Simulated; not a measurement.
# Yb2P2, PBE: a self-consistent calculation at fixed positions

Program: an electronic-structure code (development build), plane waves with its own PAW datasets. The cell is disordered. It was generated, and needn't be a real material.

## Input

Lengths are in Å, energies in eV and positions fractional. Keys for the starting density, mixing and convergence are left out.

```yaml
crystal:
  lattice:
    - [4.047843, -0.103758, 0.215013]
    - [-0.597473, 4.791709, -0.054722]
    - [0.087894, 0.454575, 4.687818]
  atoms:
    - { symbol: Yb, position: [0.631484, 0.822426, 0.404163] }
    - { symbol: Yb, position: [0.433021, 0.194217, 0.88881] }
    - { symbol: P, position: [0.024351, 0.471224, 0.599608] }
    - { symbol: P, position: [0.108461, 0.589731, 0.110573] }
kpoints:
  mp_grid: { grid: [5, 4, 4], shift: [0.0, 0.0, 0.5] }
magnetization:
  spin_polarized: false
scf:
  occupations: { method: fermi_dirac }
  lower_state_search: "off"
hamiltonian:
  pseudopotentials: { kind: paw }
  xc: pbe
basis:
  ecutwfc: 420
```

## Result

- Free energy: -29103.5138 eV per cell, -7275.8784 eV per atom (its zero depends on the PAW datasets)
- Energy extrapolated to zero smearing: -29103.4323 eV per cell
- Valence electrons: 58
- k-points at the start of the run: 40
- Spin: not polarised

Electrons near each atom are the smooth valence density's integral over a sphere (radii in Å: Yb 1.40, P 1.39). The spheres may overlap, only waves up to 11 Å⁻¹ are summed, and the values aren't ionic charges.

| Atom | Electrons |
|---|---|
| Yb 1 | 22.20 |
| Yb 2 | 22.18 |
| P 3 | 4.74 |
| P 4 | 4.66 |

Long-wave Fourier components of the smooth valence density, as its integral over the cell times exp(-iG·r), in electrons:

| h k l | d, Å | Re | Im |
|---|---|---|---|
| 0 1 0 | 4.754 | 9.38 | 0.43 |
| 0 0 1 | 4.679 | -1.30 | 1.38 |
| 1 0 0 | 3.996 | -25.0 | 3.91 |
| 0 1 1 | 3.503 | 19.7 | -25.3 |
| 1 -1 0 | 3.325 | 3.41 | -0.17 |
| 0 1 -1 | 3.188 | -21.3 | -23.1 |
| 1 0 1 | 3.170 | 8.04 | -19.6 |
| 1 0 -1 | 2.922 | -13.1 | -12.4 |
| 1 1 0 | 2.848 | -28.4 | 8.29 |
| 1 -1 1 | 2.714 | 14.1 | -26.2 |
| 1 -1 -1 | 2.706 | -21.6 | -21.5 |
| 1 1 1 | 2.567 | -4.10 | 13.5 |
| 0 2 0 | 2.377 | -18.2 | 1.63 |
| 0 0 2 | 2.339 | 7.80 | 24.7 |

This state isn't known to be the ground state.
